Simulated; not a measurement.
# Na8S4, r2SCAN: a self-consistent calculation at fixed positions

Program: an electronic-structure code (development build), plane waves with its own PAW datasets. The cell is strained, with displaced atoms. It was generated, and needn't be a real material.

## Input

Lengths are in Å, energies in eV and positions fractional. Keys for the starting density, mixing and convergence are left out.

```yaml
crystal:
  lattice:
    - [-3.299053, -0.027834, 3.199768]
    - [3.349357, -6.623261, 3.30574]
    - [3.435479, 6.653715, 3.280525]
  atoms:
    - { symbol: Na, position: [0.993803, 0.09752, 0.363748] }
    - { symbol: Na, position: [0.004587, 0.623038, 0.847927] }
    - { symbol: Na, position: [0.543962, 0.13903, 0.874745] }
    - { symbol: Na, position: [0.530441, 0.642779, 0.396479] }
    - { symbol: Na, position: [0.991164, 0.348141, 0.106166] }
    - { symbol: Na, position: [0.962401, 0.870666, 0.65606] }
    - { symbol: Na, position: [0.488208, 0.372841, 0.610392] }
    - { symbol: Na, position: [0.547435, 0.86996, 0.14806] }
    - { symbol: S, position: [0.020924, 0.047154, 0.012219] }
    - { symbol: S, position: [0.955006, 0.487438, 0.490429] }
    - { symbol: S, position: [0.519411, 0.998016, 0.496668] }
    - { symbol: S, position: [0.496056, 0.525736, 0.00969] }
kpoints:
  mp_grid: { grid: [4, 3, 3], shift: [0.0, 0.0, 0.5] }
magnetization:
  spin_polarized: false
scf:
  occupations: { method: fermi_dirac }
  lower_state_search: "off"
hamiltonian:
  pseudopotentials: { kind: paw }
  xc: r2scan
basis:
  ecutwfc: 500
```

## Result

- Free energy: -15546.2254 eV per cell, -1295.5188 eV per atom (its zero depends on the PAW datasets)
- Energy extrapolated to zero smearing: -15546.2254 eV per cell
- Valence electrons: 96
- k-points at the start of the run: 19
- Spin: not polarised

Electrons near each atom are the smooth valence density's integral over a sphere (radii in Å: Na 1.40, S 1.32). The spheres may overlap, only waves up to 11 Å⁻¹ are summed, and the values aren't ionic charges.

| Atom | Electrons |
|---|---|
| Na 1 | 8.31 |
| Na 2 | 8.26 |
| Na 3 | 8.30 |
| Na 4 | 8.33 |
| Na 5 | 8.44 |
| Na 6 | 8.27 |
| Na 7 | 8.29 |
| Na 8 | 8.30 |
| S 9 | 5.37 |
| S 10 | 5.32 |
| S 11 | 5.34 |
| S 12 | 5.28 |

Long-wave Fourier components of the smooth valence density, as its integral over the cell times exp(-iG·r), in electrons:

| h k l | d, Å | Re | Im |
|---|---|---|---|
| 0 0 1 | 7.722 | -0.91 | 0.54 |
| 0 1 0 | 7.677 | 1.60 | -0.61 |
| 0 1 -1 | 6.638 | 1.20 | -0.54 |
| 0 1 1 | 4.726 | 0.20 | -6.91 |
| 1 0 0 | 4.594 | 0.38 | 8.62 |
| 0 1 -2 | 4.017 | -4.11 | -6.84 |
| 1 0 -1 | 4.004 | 2.77 | -3.17 |
| 0 2 -1 | 3.998 | -4.53 | -2.31 |
| 1 -1 0 | 3.973 | 3.77 | 4.71 |
| 1 1 0 | 3.912 | -0.54 | 0.45 |
| 1 0 1 | 3.894 | 4.22 | 0.81 |
| 0 0 2 | 3.861 | 12.2 | -0.02 |
| 0 2 0 | 3.839 | 10.9 | -2.48 |
| 1 1 -1 | 3.798 | 22.0 | -0.91 |

This state isn't known to be the ground state.
